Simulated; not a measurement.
# ONC7H4, r2SCAN: a self-consistent calculation at fixed positions

Program: an electronic-structure code (development build), plane waves with its own PAW datasets. The cell is a known structure type with other elements put in, at an estimated volume. It was generated, and needn't be a real material.

## Input

Lengths are in Å, energies in eV and positions fractional. Keys for the starting density, mixing and convergence are left out.

```yaml
crystal:
  lattice:
    - [4.404599, 3.955543, 0.0]
    - [4.404599, -3.955543, 0.0]
    - [0.019678, 0.0, -3.821987]
  atoms:
    - { symbol: O, position: [0.10141, 0.10141, 0.01163] }
    - { symbol: "N", position: [0.771, 0.771, 0.818] }
    - { symbol: C, position: [0.2787, 0.2787, 0.214] }
    - { symbol: C, position: [0.4818, 0.1998, 0.29] }
    - { symbol: C, position: [0.1998, 0.4818, 0.29] }
    - { symbol: H, position: [0.540065, 0.042613, 0.225478] }
    - { symbol: H, position: [0.042613, 0.540065, 0.225478] }
    - { symbol: C, position: [0.61, 0.3276, 0.452] }
    - { symbol: C, position: [0.3276, 0.61, 0.452] }
    - { symbol: H, position: [0.767439, 0.268779, 0.514226] }
    - { symbol: H, position: [0.268779, 0.767439, 0.514226] }
    - { symbol: C, position: [0.5322, 0.5322, 0.533] }
    - { symbol: C, position: [0.6666, 0.6666, 0.691] }
kpoints:
  mp_grid: { grid: [3, 3, 5], shift: [0.0, 0.0, 0.0] }
magnetization:
  spin_polarized: false
scf:
  occupations: { method: gaussian, width: 0.0503 }
  lower_state_search: "off"
hamiltonian:
  pseudopotentials: { kind: paw }
  xc: r2scan
basis:
  ecutwfc: 500
```

## Result

- Free energy: -2768.3703 eV per cell, -212.9516 eV per atom (its zero depends on the PAW datasets)
- Energy extrapolated to zero smearing: -2768.3640 eV per cell
- Valence electrons: 43
- k-points at the start of the run: 16
- Spin: not polarised

Electrons near each atom are the smooth valence density's integral over a sphere (radii in Å: O 0.95, N 1.02, C 1.06, H 0.66). The spheres may overlap, only waves up to 11 Å⁻¹ are summed, and the values aren't ionic charges.

| Atom | Electrons |
|---|---|
| O 1 | 5.32 |
| N 2 | 5.59 |
| C 3 | 4.84 |
| C 4 | 5.27 |
| C 5 | 5.27 |
| H 6 | 1.01 |
| H 7 | 1.01 |
| C 8 | 5.26 |
| C 9 | 5.26 |
| H 10 | 1.01 |
| H 11 | 1.01 |
| C 12 | 5.47 |
| C 13 | 5.63 |

Long-wave Fourier components of the smooth valence density, as its integral over the cell times exp(-iG·r), in electrons:

| h k l | d, Å | Re | Im |
|---|---|---|---|
| 1 0 0 | 5.886 | -7.11 | -3.07 |
| 0 1 0 | 5.886 | -7.11 | -3.07 |
| 1 1 0 | 4.404 | -0.61 | 1.92 |
| 1 -1 0 | 3.955 | 12.2 | 0.00 |
| 0 0 1 | 3.822 | -4.62 | -4.87 |
| 0 1 1 | 3.211 | -0.52 | -0.08 |
| 1 0 1 | 3.211 | -0.52 | -0.08 |
| 0 1 -1 | 3.200 | 20.6 | -3.30 |
| 1 0 -1 | 3.200 | 20.6 | -3.30 |
| 2 0 0 | 2.943 | -3.66 | -6.77 |
| 0 2 0 | 2.943 | -3.66 | -6.77 |
| 1 1 1 | 2.894 | -0.24 | -4.21 |
| 1 1 -1 | 2.879 | -13.9 | -4.44 |
| 1 2 0 | 2.753 | -0.77 | -5.72 |

This state isn't known to be the ground state.
